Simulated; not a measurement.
# K4HgC2, a composed functional: a self-consistent calculation at fixed positions

Program: an electronic-structure code (development build), plane waves with its own PAW datasets. The cell is a known structure type with other elements put in, at an estimated volume. It was generated, and needn't be a real material.

## Input

Lengths are in Å, energies in eV and positions fractional. Keys for the starting density, mixing and convergence are left out.

```yaml
crystal:
  lattice:
    - [2.758829, 4.778432, 0.0]
    - [-2.758829, 4.778432, 0.0]
    - [0.0, -3.185618, 8.74918]
  atoms:
    - { symbol: K, position: [0.3891, 0.3891, 0.1673] }
    - { symbol: K, position: [0.6109, 0.6109, 0.8327] }
    - { symbol: Hg, position: [0.0, 0.0, 0.0] }
    - { symbol: C, position: [0.0883, 0.0883, 0.2649] }
    - { symbol: C, position: [0.9117, 0.9117, 0.7351] }
    - { symbol: K, position: [0.208, 0.208, 0.624] }
    - { symbol: K, position: [0.792, 0.792, 0.376] }
kpoints:
  mp_grid: { grid: [4, 4, 2], shift: [0.0, 0.0, 0.5] }
magnetization:
  spin_polarized: false
scf:
  occupations: { method: fermi_dirac }
  lower_state_search: "off"
hamiltonian:
  pseudopotentials: { kind: paw }
  xc: { exchange: slater, correlation: lyp }
basis:
  ecutwfc: 420
```

## Result

- Free energy: -19789.5767 eV per cell, -2827.0824 eV per atom (its zero depends on the PAW datasets)
- Energy extrapolated to zero smearing: -19789.4837 eV per cell
- Valence electrons: 64
- k-points at the start of the run: 10
- Spin: not polarised

Electrons near each atom are the smooth valence density's integral over a sphere (radii in Å: K 1.40, Hg 1.40, C 1.06). The spheres may overlap, only waves up to 11 Å⁻¹ are summed, and the values aren't ionic charges.

| Atom | Electrons |
|---|---|
| K 1 | 7.82 |
| K 2 | 7.82 |
| Hg 3 | 18.61 |
| C 4 | 3.15 |
| C 5 | 3.15 |
| K 6 | 7.81 |
| K 7 | 7.81 |

Long-wave Fourier components of the smooth valence density, as its integral over the cell times exp(-iG·r), in electrons:

| h k l | d, Å | Re | Im |
|---|---|---|---|
| 0 0 1 | 8.749 | 14.6 | 0.00 |
| 0 1 0 | 4.701 | 15.2 | 0.00 |
| 1 0 0 | 4.701 | 15.2 | 0.00 |
| 1 1 -1 | 4.701 | 15.2 | 0.00 |
| 0 1 -1 | 4.490 | 9.77 | 0.00 |
| 1 0 -1 | 4.490 | 9.77 | 0.00 |
| 1 1 0 | 4.490 | 9.77 | 0.00 |
| 0 0 2 | 4.375 | 2.91 | 0.00 |
| 0 1 1 | 3.863 | 5.76 | 0.00 |
| 1 0 1 | 3.863 | 5.76 | 0.00 |
| 1 1 -2 | 3.863 | 5.75 | 0.00 |
| 0 1 -2 | 3.534 | 30.8 | 0.00 |
| 1 0 -2 | 3.534 | 30.8 | 0.00 |
| 1 1 1 | 3.534 | 30.8 | 0.00 |

This state isn't known to be the ground state.
